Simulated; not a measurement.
# Bi4O8I2Sm2, r2SCAN: a self-consistent calculation at fixed positions

Program: an electronic-structure code (development build), plane waves with its own PAW datasets. The cell is strained, with displaced atoms. It was generated, and needn't be a real material.

## Input

Lengths are in Å, energies in eV and positions fractional. Keys for the starting density, mixing and convergence are left out.

```yaml
crystal:
  lattice:
    - [7.617074, 0.087616, -0.007235]
    - [0.043808, 3.938167, -0.027528]
    - [3.799723, -0.023265, 9.545952]
  atoms:
    - { symbol: Bi, position: [0.382297, 0.538452, 0.738087] }
    - { symbol: Bi, position: [0.899012, 0.480215, 0.730817] }
    - { symbol: Bi, position: [0.120687, 0.540829, 0.268724] }
    - { symbol: Bi, position: [0.606244, 0.447953, 0.25186] }
    - { symbol: O, position: [0.311473, 0.004712, 0.853546] }
    - { symbol: O, position: [0.824964, 0.976917, 0.860178] }
    - { symbol: O, position: [0.080569, 0.545198, 0.86107] }
    - { symbol: O, position: [0.575511, 0.496139, 0.864251] }
    - { symbol: O, position: [0.180697, 0.989457, 0.152997] }
    - { symbol: O, position: [0.667789, 0.984002, 0.152805] }
    - { symbol: O, position: [0.418993, 0.53845, 0.152214] }
    - { symbol: O, position: [0.927799, 0.487916, 0.13129] }
    - { symbol: I, position: [0.237461, 0.00863, 0.493666] }
    - { symbol: I, position: [0.745062, 0.994013, 0.506082] }
    - { symbol: Sm, position: [0.997067, 0.032159, 0.006488], spin: 5.0 }
    - { symbol: Sm, position: [0.474998, 0.013439, 0.006654], spin: 5.0 }
kpoints:
  mp_grid: { grid: [3, 5, 2], shift: [0.0, 0.0, 0.0] }
magnetization:
  spin_polarized: true
scf:
  occupations: { method: fermi_dirac, width: 0.0246 }
hamiltonian:
  pseudopotentials: { kind: paw }
  xc: r2scan
basis:
  ecutwfc: 500
```

## Result

- Free energy: -85774.0367 eV per cell, -5360.8773 eV per atom (its zero depends on the PAW datasets)
- Energy extrapolated to zero smearing: -85774.0367 eV per cell
- Valence electrons: 174
- k-points at the start of the run: 16
- Spin: collinear
- Total spin moment of the cell: about 10.0 μB

Electrons near each atom are the smooth valence density's integral over a sphere (radii in Å: Bi 1.40, O 0.95, I 1.40, Sm 1.40). The spheres may overlap, only waves up to 11 Å⁻¹ are summed, and the values aren't ionic charges. The spin moments are the program's own, from other spheres that don't overlap.

| Atom | Electrons | Spin moment, μB |
|---|---|---|
| Bi 1 | 12.75 | 0.00 |
| Bi 2 | 12.62 | 0.00 |
| Bi 3 | 12.76 | 0.00 |
| Bi 4 | 12.91 | 0.00 |
| O 5 | 5.76 | -0.03 |
| O 6 | 5.67 | -0.03 |
| O 7 | 5.73 | -0.03 |
| O 8 | 5.68 | -0.03 |
| O 9 | 5.79 | -0.02 |
| O 10 | 5.77 | -0.02 |
| O 11 | 5.82 | -0.01 |
| O 12 | 5.73 | -0.03 |
| I 13 | 15.17 | 0.00 |
| I 14 | 15.16 | 0.00 |
| Sm 15 | 13.83 | 4.84 |
| Sm 16 | 13.77 | 4.88 |

Long-wave Fourier components of the smooth valence density, as its integral over the cell times exp(-iG·r), in electrons:

| h k l | d, Å | Re | Im |
|---|---|---|---|
| 0 0 1 | 9.549 | 22.1 | -1.87 |
| 1 0 0 | 7.078 | 1.10 | -4.55 |
| 1 0 1 | 7.070 | -2.59 | 1.18 |
| 1 0 -1 | 4.888 | -0.14 | -3.41 |
| 1 0 2 | 4.880 | 6.40 | 2.48 |
| 0 0 2 | 4.774 | -2.74 | -2.72 |
| 0 1 0 | 3.937 | 8.11 | 0.81 |
| 2 0 1 | 3.808 | 6.62 | 5.01 |
| 0 1 -1 | 3.658 | 1.20 | 0.60 |
| 0 1 1 | 3.622 | -2.62 | -2.29 |
| 2 0 0 | 3.539 | 2.06 | 0.02 |
| 2 0 2 | 3.535 | -0.32 | -1.32 |
| 1 1 0 | 3.480 | 5.00 | 0.19 |
| 1 1 1 | 3.463 | 4.26 | -5.29 |

This state isn't known to be the ground state. An open f shell has many self-consistent states, and a run often ends in a higher one.
